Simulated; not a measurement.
# Na4B4Y2, a composed functional: a self-consistent calculation at fixed positions

Program: an electronic-structure code (development build), plane waves with its own PAW datasets. The cell is a known structure type with other elements put in, at an estimated volume. It was generated, and needn't be a real material.

## Input

Lengths are in Å, energies in eV and positions fractional. Keys for the starting density, mixing and convergence are left out.

```yaml
crystal:
  lattice:
    - [0.0, 4.906805, 3.051697]
    - [0.0, -4.906805, 3.051697]
    - [5.747866, 0.0, -3.051697]
  atoms:
    - { symbol: Na, position: [0.74763, 0.49763, 0.99526] }
    - { symbol: Na, position: [0.00237, 0.75237, 0.50474] }
    - { symbol: Na, position: [0.25237, 0.50237, 0.00474] }
    - { symbol: Na, position: [0.99763, 0.24763, 0.49526] }
    - { symbol: B, position: [0.696, 0.804, 0.25] }
    - { symbol: B, position: [0.054, 0.446, 0.25] }
    - { symbol: B, position: [0.304, 0.196, 0.75] }
    - { symbol: B, position: [0.946, 0.554, 0.75] }
    - { symbol: "Y", position: [0.375, 0.125, 0.25] }
    - { symbol: "Y", position: [0.625, 0.875, 0.75] }
kpoints:
  mp_grid: { grid: [2, 2, 2], shift: [0, 0, 0] }
magnetization:
  spin_polarized: false
scf:
  occupations: { method: gaussian, width: 0.1941 }
hamiltonian:
  pseudopotentials: { kind: paw }
  xc: { exchange: pbesol, correlation: pbesol, exx: { coeff: 0.143 } }
basis:
  ecutwfc: 420
```

## Result

The hybrid ran on the mesh above. Its free energy and density were then corrected to a 4×4×3 mesh, by adding the change that a PBEsol run showed between the two meshes.

- Free energy: -14117.4315 eV per cell, -1411.7431 eV per atom (its zero depends on the PAW datasets)
- Valence electrons: 70
- k-points at the start of the run: 5
- Spin: not polarised

Electrons near each atom are the smooth valence density's integral over a sphere (radii in Å: Na 1.40, B 1.15, Y 1.40). The spheres may overlap, only waves up to 11 Å⁻¹ are summed, and the values aren't ionic charges.

| Atom | Electrons |
|---|---|
| Na 1 | 8.96 |
| Na 2 | 8.96 |
| Na 3 | 8.96 |
| Na 4 | 8.96 |
| B 5 | 2.31 |
| B 6 | 2.31 |
| B 7 | 2.31 |
| B 8 | 2.31 |
| Y 9 | 8.63 |
| Y 10 | 8.63 |

Long-wave Fourier components of the smooth valence density, as its integral over the cell times exp(-iG·r), in electrons:

| h k l | d, Å | Re | Im |
|---|---|---|---|
| 0 1 0 | 4.725 | -7.14 | 0.00 |
| 0 1 -1 | 4.725 | -7.14 | 0.00 |
| 1 0 0 | 4.725 | 7.14 | 0.00 |
| 1 0 -1 | 4.725 | -7.14 | 0.00 |
| 1 -1 1 | 3.732 | -7.32 | 0.00 |
| 1 -1 -1 | 3.732 | 7.32 | 0.00 |
| 0 1 1 | 3.081 | -19.7 | 0.00 |
| 0 1 -2 | 3.081 | -19.7 | 0.00 |
| 1 0 1 | 3.081 | -19.7 | 0.00 |
| 1 0 -2 | 3.081 | 19.7 | 0.00 |
| 0 0 2 | 2.874 | 11.6 | 0.00 |
| 1 -2 0 | 2.797 | -2.93 | 0.00 |
| 1 -2 1 | 2.797 | 2.92 | 0.00 |
| 2 -1 0 | 2.797 | 2.93 | 0.00 |

This state isn't known to be the ground state.
